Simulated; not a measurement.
# Cu2Ba2Te8Y2Cs2Ag10S4, a composed functional: a self-consistent calculation at fixed positions

Program: an electronic-structure code (development build), plane waves with its own PAW datasets. The cell is a stack of two films. It was generated, and needn't be a real material.

## Input

Lengths are in Å, energies in eV and positions fractional. Keys for the starting density, mixing and convergence are left out.

```yaml
crystal:
  lattice:
    - [4.363603, 0.026248, -0.023924]
    - [-0.067857, -11.207773, -0.158735]
    - [-0.089997, 0.230976, 16.787273]
  atoms:
    - { symbol: Cu, position: [0.35999, 0.597464, 0.208964] }
    - { symbol: Cu, position: [0.413057, 0.060064, 0.162101] }
    - { symbol: Ba, position: [0.909886, 0.581869, 0.405723] }
    - { symbol: Ba, position: [0.384777, 0.065165, 0.411851] }
    - { symbol: Te, position: [0.423986, 0.745016, 0.298013] }
    - { symbol: Te, position: [0.380363, 0.249929, 0.060247] }
    - { symbol: Te, position: [0.417382, 0.896143, 0.037659] }
    - { symbol: Te, position: [0.433012, 0.360264, 0.3012] }
    - { symbol: "Y", position: [0.928558, 0.820127, 0.170427] }
    - { symbol: "Y", position: [0.936393, 0.327242, 0.174587] }
    - { symbol: Te, position: [0.891706, 0.574406, 0.113537] }
    - { symbol: Te, position: [0.840389, 0.073455, 0.251141] }
    - { symbol: Cs, position: [0.986198, 0.081233, 0.660382] }
    - { symbol: Cs, position: [0.985546, 0.07805, 0.916137] }
    - { symbol: Te, position: [0.95762, 0.582132, 0.652959] }
    - { symbol: Te, position: [0.962718, 0.581802, 0.913763] }
    - { symbol: Ag, position: [0.481906, 0.58806, 0.52071] }
    - { symbol: Ag, position: [0.448525, 0.571919, 0.791473] }
    - { symbol: Ag, position: [0.542093, 0.767394, 0.665979] }
    - { symbol: Ag, position: [0.461525, 0.776989, 0.909842] }
    - { symbol: Ag, position: [0.969392, 0.765404, 0.522093] }
    - { symbol: Ag, position: [0.024481, 0.762499, 0.774307] }
    - { symbol: Ag, position: [0.52161, 0.369394, 0.657175] }
    - { symbol: Ag, position: [0.415659, 0.386895, 0.903343] }
    - { symbol: Ag, position: [0.96066, 0.397985, 0.516514] }
    - { symbol: Ag, position: [0.979542, 0.362554, 0.777411] }
    - { symbol: S, position: [0.480622, 0.909443, 0.51329] }
    - { symbol: S, position: [0.451293, 0.880992, 0.786641] }
    - { symbol: S, position: [0.509194, 0.23631, 0.522903] }
    - { symbol: S, position: [0.499928, 0.261034, 0.781341] }
kpoints:
  mp_grid: { grid: [4, 2, 1], shift: [0.0, 0.0, 0.5] }
magnetization:
  spin_polarized: false
scf:
  occupations: { method: cold, width: 0.2748 }
  lower_state_search: "off"
hamiltonian:
  pseudopotentials: { kind: paw }
  xc: { exchange: { b88: 0.13, pbe: 0.87 }, correlation: pbesol }
basis:
  ecutwfc: 420
```

## Result

- Free energy: -179867.2774 eV per cell, -5995.5759 eV per atom (its zero depends on the PAW datasets)
- Energy extrapolated to zero smearing: -179867.2952 eV per cell
- Valence electrons: 440
- k-points at the start of the run: 6
- Spin: not polarised

Electrons near each atom are the smooth valence density's integral over a sphere (radii in Å: Cu 1.40, Ba 1.40, Te 1.40, Y 1.40, Cs 1.40, Ag 1.40, S 1.32). The spheres may overlap, only waves up to 11 Å⁻¹ are summed, and the values aren't ionic charges.

| Atom | Electrons |
|---|---|
| Cu 1 | 18.71 |
| Cu 2 | 18.47 |
| Ba 3 | 7.51 |
| Ba 4 | 7.53 |
| Te 5 | 14.37 |
| Te 6 | 14.21 |
| Te 7 | 14.24 |
| Te 8 | 14.17 |
| Y 9 | 8.77 |
| Y 10 | 8.84 |
| Te 11 | 14.21 |
| Te 12 | 14.25 |
| Cs 13 | 6.69 |
| Cs 14 | 6.70 |
| Te 15 | 14.09 |
| Te 16 | 14.02 |
| Ag 17 | 18.11 |
| Ag 18 | 17.99 |
| Ag 19 | 18.10 |
| Ag 20 | 18.17 |
| Ag 21 | 17.99 |
| Ag 22 | 18.21 |
| Ag 23 | 18.03 |
| Ag 24 | 18.00 |
| Ag 25 | 17.94 |
| Ag 26 | 18.12 |
| S 27 | 5.33 |
| S 28 | 5.48 |
| S 29 | 5.28 |
| S 30 | 5.42 |

Long-wave Fourier components of the smooth valence density, as its integral over the cell times exp(-iG·r), in electrons:

| h k l | d, Å | Re | Im |
|---|---|---|---|
| 0 0 1 | 16.782 | 5.30 | 31.1 |
| 0 1 0 | 11.204 | -76.1 | 45.5 |
| 0 1 -1 | 9.441 | 44.1 | 36.4 |
| 0 1 1 | 9.200 | 0.94 | -54.6 |
| 0 0 2 | 8.391 | -37.2 | -31.0 |
| 0 1 -2 | 6.808 | 10.7 | 10.3 |
| 0 1 2 | 6.628 | 3.25 | -9.23 |
| 0 2 0 | 5.602 | -23.1 | 5.92 |
| 0 0 3 | 5.594 | -57.0 | 28.3 |
| 0 2 -1 | 5.359 | 46.3 | 29.8 |
| 0 2 1 | 5.269 | -36.8 | -27.6 |
| 0 1 -3 | 5.062 | 33.2 | 3.00 |
| 0 1 3 | 4.950 | 10.3 | -23.5 |
| 0 2 -2 | 4.721 | 21.9 | 18.1 |

This state isn't known to be the ground state.
